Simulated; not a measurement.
# Lu2Zn4, a composed functional: a self-consistent calculation at fixed positions

Program: an electronic-structure code (development build), plane waves with its own PAW datasets. The cell is a known structure type with other elements put in, at an estimated volume. It was generated, and needn't be a real material.

## Input

Lengths are in Å, energies in eV and positions fractional. Keys for the starting density, mixing and convergence are left out.

```yaml
crystal:
  lattice:
    - [0.0, 3.873, 3.873]
    - [3.873, 0.0, 3.873]
    - [3.873, 3.873, 0.0]
  atoms:
    - { symbol: Lu, position: [0.0, 0.0, 0.0] }
    - { symbol: Lu, position: [0.25, 0.25, 0.25] }
    - { symbol: Zn, position: [0.625, 0.625, 0.625] }
    - { symbol: Zn, position: [0.125, 0.625, 0.625] }
    - { symbol: Zn, position: [0.625, 0.625, 0.125] }
    - { symbol: Zn, position: [0.625, 0.125, 0.625] }
kpoints:
  mp_grid: { grid: [2, 2, 2], shift: [0, 0, 0] }
magnetization:
  spin_polarized: false
scf:
  occupations: { method: fermi_dirac }
hamiltonian:
  pseudopotentials: { kind: paw }
  xc:
    exchange: pbe
    correlation: pbe
    exx: { coeff: 0.211, omega: 0.206 }
basis:
  ecutwfc: 420
```

## Result

The hybrid ran on the mesh above. Its free energy and density were then corrected to a 4×4×4 mesh, by adding the change that a PBE run showed between the two meshes.

- Free energy: -42742.2715 eV per cell, -7123.7119 eV per atom (its zero depends on the PAW datasets)
- Valence electrons: 98
- k-points at the start of the run: 3
- Spin: not polarised

Electrons near each atom are the smooth valence density's integral over a sphere (radii in Å: Lu 1.40, Zn 1.40). The spheres may overlap, only waves up to 11 Å⁻¹ are summed, and the values aren't ionic charges.

| Atom | Electrons |
|---|---|
| Lu 1 | 22.77 |
| Lu 2 | 22.77 |
| Zn 3 | 11.32 |
| Zn 4 | 11.32 |
| Zn 5 | 11.32 |
| Zn 6 | 11.32 |

Long-wave Fourier components of the smooth valence density, as its integral over the cell times exp(-iG·r), in electrons:

| h k l | d, Å | Re | Im |
|---|---|---|---|
| 0 0 1 | 4.472 | 6.30 | -6.30 |
| 0 1 0 | 4.472 | 6.30 | -6.30 |
| 1 0 0 | 4.472 | 6.30 | -6.30 |
| 1 1 1 | 4.472 | 6.30 | 6.30 |
| 0 1 -1 | 2.739 | 32.3 | 0.00 |
| 1 0 -1 | 2.739 | 32.3 | 0.00 |
| 1 1 2 | 2.739 | 32.3 | 0.00 |
| 1 2 1 | 2.739 | 32.3 | 0.00 |
| 1 -1 0 | 2.739 | 32.3 | 0.00 |
| 2 1 1 | 2.739 | 32.3 | 0.00 |
| 0 1 2 | 2.336 | 24.7 | 24.7 |
| 0 2 1 | 2.336 | 24.7 | 24.7 |
| 1 0 2 | 2.336 | 24.7 | 24.7 |
| 1 1 -1 | 2.336 | 24.7 | -24.7 |

This state isn't known to be the ground state.
